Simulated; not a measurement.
# Tb2Si4, r2SCAN: a self-consistent calculation at fixed positions

Program: an electronic-structure code (development build), plane waves with its own PAW datasets. The cell is a known structure type with other elements put in, at an estimated volume. It was generated, and needn't be a real material.

## Input

Lengths are in Å, energies in eV and positions fractional. Keys for the starting density, mixing and convergence are left out.

```yaml
crystal:
  lattice:
    - [3.9791378, 0.0, 0.0]
    - [1.9895689, -7.813871, 0.0]
    - [0.0, 0.0, -3.92565417]
  atoms:
    - { symbol: Tb, position: [0.106, 0.788, 0.75] }
    - { symbol: Tb, position: [0.894, 0.212, 0.25] }
    - { symbol: Si, position: [0.75, 0.5, 0.75] }
    - { symbol: Si, position: [0.25, 0.5, 0.25] }
    - { symbol: Si, position: [0.355, 0.29, 0.75] }
    - { symbol: Si, position: [0.645, 0.71, 0.25] }
kpoints:
  mp_grid: { grid: [5, 3, 5], shift: [0.0, 0.0, 0.5] }
magnetization:
  spin_polarized: false
scf:
  occupations: { method: fermi_dirac }
  lower_state_search: standard
hamiltonian:
  pseudopotentials: { kind: paw }
  xc: r2scan
basis:
  ecutwfc: 500
```

## Result

- Free energy: -22458.8370 eV per cell, -3743.1395 eV per atom (its zero depends on the PAW datasets)
- Energy extrapolated to zero smearing: -22458.6678 eV per cell
- Valence electrons: 54
- k-points at the start of the run: 24
- Spin: not polarised

Electrons near each atom are the smooth valence density's integral over a sphere (radii in Å: Tb 1.40, Si 1.40). The spheres may overlap, only waves up to 11 Å⁻¹ are summed, and the values aren't ionic charges.

| Atom | Electrons |
|---|---|
| Tb 1 | 16.96 |
| Tb 2 | 16.96 |
| Si 3 | 3.51 |
| Si 4 | 3.51 |
| Si 5 | 3.47 |
| Si 6 | 3.47 |

Long-wave Fourier components of the smooth valence density, as the integral over the cell of the density times exp(-iG·r), in electrons:

| h k l | d, Å | Re | Im |
|---|---|---|---|
| 0 1 0 | 7.814 | -0.13 | 0.00 |
| 0 2 0 | 3.907 | -24.3 | 0.00 |
| 1 0 0 | 3.856 | 19.1 | 0.00 |
| 1 1 0 | 3.856 | 19.2 | 0.00 |
| 0 1 1 | 3.508 | -22.1 | 0.00 |
| 0 1 -1 | 3.508 | 22.1 | 0.00 |
| 1 2 0 | 3.162 | -7.91 | 0.00 |
| 1 -1 0 | 3.162 | -7.98 | 0.00 |
| 0 2 1 | 2.769 | -10.5 | 0.00 |
| 0 2 -1 | 2.769 | 10.5 | 0.00 |
| 1 0 1 | 2.751 | 13.0 | 0.00 |
| 1 0 -1 | 2.751 | -13.0 | 0.00 |
| 1 1 1 | 2.751 | -13.0 | 0.00 |
| 1 1 -1 | 2.751 | 13.0 | 0.00 |

This state isn't known to be the ground state. Spin polarisation was switched off, and a magnetic state may lie much lower.
